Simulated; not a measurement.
# Ni2F4, r2SCAN +U: a self-consistent calculation at fixed positions

Program: an electronic-structure code (development build), plane waves with its own PAW datasets. The cell is a known structure type with other elements put in, at an estimated volume. It was generated, and needn't be a real material.

## Input

Lengths are in Å, energies in eV and positions fractional. Keys for the starting density, mixing and convergence are left out.

```yaml
crystal:
  lattice:
    - [4.64546956, 0.0, 0.0]
    - [0.0, 4.64546956, 0.0]
    - [0.0, 0.0, 3.05370721]
  atoms:
    - { symbol: Ni, position: [0.0, 0.0, 0.0], spin: 2.0 }
    - { symbol: Ni, position: [0.5, 0.5, 0.5], spin: -2.0 }
    - { symbol: F, position: [0.304, 0.304, 0.0] }
    - { symbol: F, position: [0.696, 0.696, 0.0] }
    - { symbol: F, position: [0.804, 0.196, 0.5] }
    - { symbol: F, position: [0.196, 0.804, 0.5] }
kpoints:
  mp_grid: { grid: [4, 4, 6], shift: [0.5, 0.5, 0.0] }
magnetization:
  spin_polarized: true
scf:
  occupations: { method: fermi_dirac }
hamiltonian:
  pseudopotentials: { kind: paw }
  xc: r2scan
  hubbard:
    projectors: all-electron-ortho-atomic
    sites: [{ species: Ni, l: d, u_eff: 6.46 }]
basis:
  ecutwfc: 500
```

## Result

- Free energy: -14930.3190 eV per cell, -2488.3865 eV per atom (its zero depends on the PAW datasets)
- Energy extrapolated to zero smearing: -14930.3190 eV per cell
- Valence electrons: 64
- k-points at the start of the run: 24
- Spin: collinear
- Total spin moment of the cell: about 0.0 μB

Electrons near each atom are the smooth valence density's integral over a sphere (radii in Å: Ni 1.38, F 0.96). The spheres may overlap, only waves up to 11 Å⁻¹ are summed, and the values aren't ionic charges. The spin moments are the program's own, from other spheres that don't overlap.

| Atom | Electrons | Spin moment, μB |
|---|---|---|
| Ni 1 | 17.57 | 1.79 |
| Ni 2 | 17.57 | -1.79 |
| F 3 | 6.78 | -0.02 |
| F 4 | 6.78 | -0.02 |
| F 5 | 6.78 | 0.02 |
| F 6 | 6.78 | 0.02 |

Long-wave Fourier components of the smooth valence density, as its integral over the cell times exp(-iG·r), in electrons:

| h k l | d, Å | Re | Im |
|---|---|---|---|
| 1 1 0 | 3.285 | 30.3 | 0.00 |
| 1 -1 0 | 3.285 | 30.3 | 0.00 |
| 0 1 1 | 2.552 | 18.1 | 0.00 |
| 0 1 -1 | 2.552 | 18.1 | 0.00 |
| 1 0 1 | 2.552 | 18.1 | 0.00 |
| 1 0 -1 | 2.552 | 18.1 | 0.00 |
| 0 2 0 | 2.323 | 9.00 | 0.00 |
| 2 0 0 | 2.323 | 9.00 | 0.00 |
| 1 1 1 | 2.236 | -15.9 | 0.00 |
| 1 1 -1 | 2.236 | -15.9 | 0.00 |
| 1 -1 1 | 2.236 | 15.9 | 0.00 |
| 1 -1 -1 | 2.236 | 15.9 | 0.00 |
| 1 2 0 | 2.078 | 9.89 | 0.00 |
| 1 -2 0 | 2.078 | -9.89 | 0.00 |

This state isn't known to be the ground state.
